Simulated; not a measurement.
# SnMn3N, PBE +U with spin-orbit coupling: a self-consistent calculation at fixed positions

Program: an electronic-structure code (development build), plane waves with its own PAW datasets. The cell is strained, with displaced atoms. It was generated, and needn't be a real material.

## Input

Lengths are in Å, energies in eV and positions fractional. Keys for the starting density, mixing and convergence are left out.

```yaml
crystal:
  lattice:
    - [4.106863, 0.011977, -0.011573]
    - [0.011977, 4.09601, -0.017892]
    - [-0.011573, -0.017892, 4.095486]
  atoms:
    - { symbol: Sn, position: [0.007132, 0.01696, 0.987269] }
    - { symbol: Mn, position: [0.005329, 0.516892, 0.495342], spin: 4.5, spin_axis: [-0.00283, -0.00437, 0.99999] }
    - { symbol: Mn, position: [0.476671, 0.986107, 0.485623], spin: 4.5, spin_axis: [-0.00283, -0.00437, 0.99999] }
    - { symbol: Mn, position: [0.492658, 0.50483, 0.006502], spin: 4.5, spin_axis: [-0.00283, -0.00437, 0.99999] }
    - { symbol: "N", position: [0.47591, 0.496145, 0.489283] }
kpoints:
  mp_grid: { grid: [5, 5, 5], shift: [0.0, 0.5, 0.5] }
magnetization:
  noncollinear: true
  spin_orbit: true
scf:
  occupations: { method: fermi_dirac, width: 0.0106 }
hamiltonian:
  pseudopotentials: { kind: paw_fr }
  xc: pbe
  hubbard:
    projectors: all-electron-ortho-atomic
    sites: [{ species: Mn, l: d, u: 3.19, j: 0.61 }]
basis:
  ecutwfc: 420
```

## Result

- Free energy: -18103.6144 eV per cell, -3620.7229 eV per atom (its zero depends on the PAW datasets)
- Energy extrapolated to zero smearing: -18103.6140 eV per cell
- Valence electrons: 64
- k-points at the start of the run: 125
- Spin: spinor wavefunctions
- Total spin moment of the cell: about (0.0, 0.0, 0.0) μB

Electrons near each atom are the smooth valence density's integral over a sphere (radii in Å: Sn 1.40, Mn 1.40, N 1.02). The spheres may overlap, only waves up to 11 Å⁻¹ are summed, and the values aren't ionic charges. The spin moments are the program's own, under a smooth weight round each atom that overlaps its neighbours', so an atom can show some of a neighbour's spin and they needn't add up to the total.

| Atom | Electrons | Spin moment (x, y, z), μB |
|---|---|---|
| Sn 1 | 12.51 | 0.00, 0.00, 0.00 |
| Mn 2 | 14.59 | -3.40, 0.94, 0.24 |
| Mn 3 | 14.56 | 0.88, -3.37, -0.47 |
| Mn 4 | 14.56 | 2.57, 2.41, 0.25 |
| N 5 | 5.06 | -0.01, 0.01, 0.00 |

Eigenvalues of the Hubbard occupation matrices (spin and orbital together):

- Mn 2 3d: 0.10 0.11 0.12 0.21 0.28 0.86 0.97 0.97 0.97 0.98
- Mn 3 3d: 0.10 0.12 0.12 0.20 0.28 0.86 0.97 0.97 0.97 0.98
- Mn 4 3d: 0.10 0.12 0.12 0.20 0.28 0.86 0.97 0.97 0.97 0.98

Long-wave Fourier components of the smooth valence density, as its integral over the cell times exp(-iG·r), in electrons:

| h k l | d, Å | Re | Im |
|---|---|---|---|
| 1 0 0 | 4.107 | -5.73 | -3.82 |
| 0 1 0 | 4.096 | -5.94 | 1.52 |
| 0 0 1 | 4.095 | -5.88 | -1.40 |
| 0 1 -1 | 2.909 | 0.86 | -3.08 |
| 1 1 0 | 2.909 | 1.35 | -1.40 |
| 1 0 -1 | 2.908 | 1.08 | -0.38 |
| 1 0 1 | 2.892 | 0.71 | 3.40 |
| 1 -1 0 | 2.892 | 1.05 | 0.35 |
| 0 1 1 | 2.884 | 1.21 | -1.76 |
| 1 1 -1 | 2.383 | 29.8 | -1.50 |
| 1 -1 1 | 2.365 | 29.8 | 2.88 |
| 1 1 1 | 2.360 | 29.5 | 0.49 |
| 1 -1 -1 | 2.360 | 29.8 | 0.85 |
| 2 0 0 | 2.053 | 30.2 | 2.59 |

This state isn't known to be the ground state.
